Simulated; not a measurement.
# Ge2Te2Zr2, r2SCAN: a self-consistent calculation at fixed positions

Program: an electronic-structure code (development build), plane waves with its own PAW datasets. The cell matches entry 1527645 of the Crystallography Open Database, at 1.042 times its volume per atom.

## Input

Lengths are in Å, energies in eV and positions fractional. Keys for the starting density, mixing and convergence are left out.

```yaml
crystal:
  lattice:
    - [3.91886, 0.0, 0.0]
    - [0.0, 3.91886, 0.0]
    - [0.0, 0.0, 8.716574]
  atoms:
    - { symbol: Ge, position: [0.0, 0.0, 0.0] }
    - { symbol: Ge, position: [0.5, 0.5, 0.0] }
    - { symbol: Te, position: [0.0, 0.5, 0.628] }
    - { symbol: Te, position: [0.5, 0.0, 0.372] }
    - { symbol: Zr, position: [0.0, 0.5, 0.249] }
    - { symbol: Zr, position: [0.5, 0.0, 0.751] }
kpoints:
  mp_grid: { grid: [5, 5, 2], shift: [0.5, 0.5, 0.0] }
magnetization:
  spin_polarized: false
scf:
  occupations: { method: fermi_dirac }
  lower_state_search: "off"
hamiltonian:
  pseudopotentials: { kind: paw }
  xc: r2scan
basis:
  ecutwfc: 500
```

## Result

- Free energy: -30990.7015 eV per cell, -5165.1169 eV per atom (its zero depends on the PAW datasets)
- Energy extrapolated to zero smearing: -30990.6651 eV per cell
- Valence electrons: 84
- k-points at the start of the run: 12
- Spin: not polarised

Electrons near each atom are the smooth valence density's integral over a sphere (radii in Å: Ge 1.40, Te 1.40, Zr 1.40). The spheres may overlap, only waves up to 11 Å⁻¹ are summed, and the values aren't ionic charges.

| Atom | Electrons |
|---|---|
| Ge 1 | 12.97 |
| Ge 2 | 12.97 |
| Te 3 | 14.27 |
| Te 4 | 14.27 |
| Zr 5 | 9.94 |
| Zr 6 | 9.94 |

Long-wave Fourier components of the smooth valence density, as its integral over the cell times exp(-iG·r), in electrons:

| h k l | d, Å | Re | Im |
|---|---|---|---|
| 0 0 1 | 8.717 | 6.11 | 0.00 |
| 0 0 2 | 4.358 | 5.63 | 0.00 |
| 0 1 1 | 3.574 | 0.00 | -1.48 |
| 0 1 -1 | 3.574 | 0.00 | 1.48 |
| 1 0 1 | 3.574 | 0.00 | 1.48 |
| 1 0 -1 | 3.574 | 0.00 | -1.48 |
| 0 1 2 | 2.914 | 0.00 | 18.6 |
| 0 1 -2 | 2.914 | 0.00 | -18.6 |
| 1 0 2 | 2.914 | 0.00 | -18.6 |
| 1 0 -2 | 2.914 | 0.00 | 18.6 |
| 0 0 3 | 2.905 | 32.2 | 0.00 |
| 1 1 0 | 2.771 | -9.61 | 0.00 |
| 1 -1 0 | 2.771 | -9.61 | 0.00 |
| 1 1 1 | 2.641 | 29.4 | 0.00 |

This state isn't known to be the ground state.
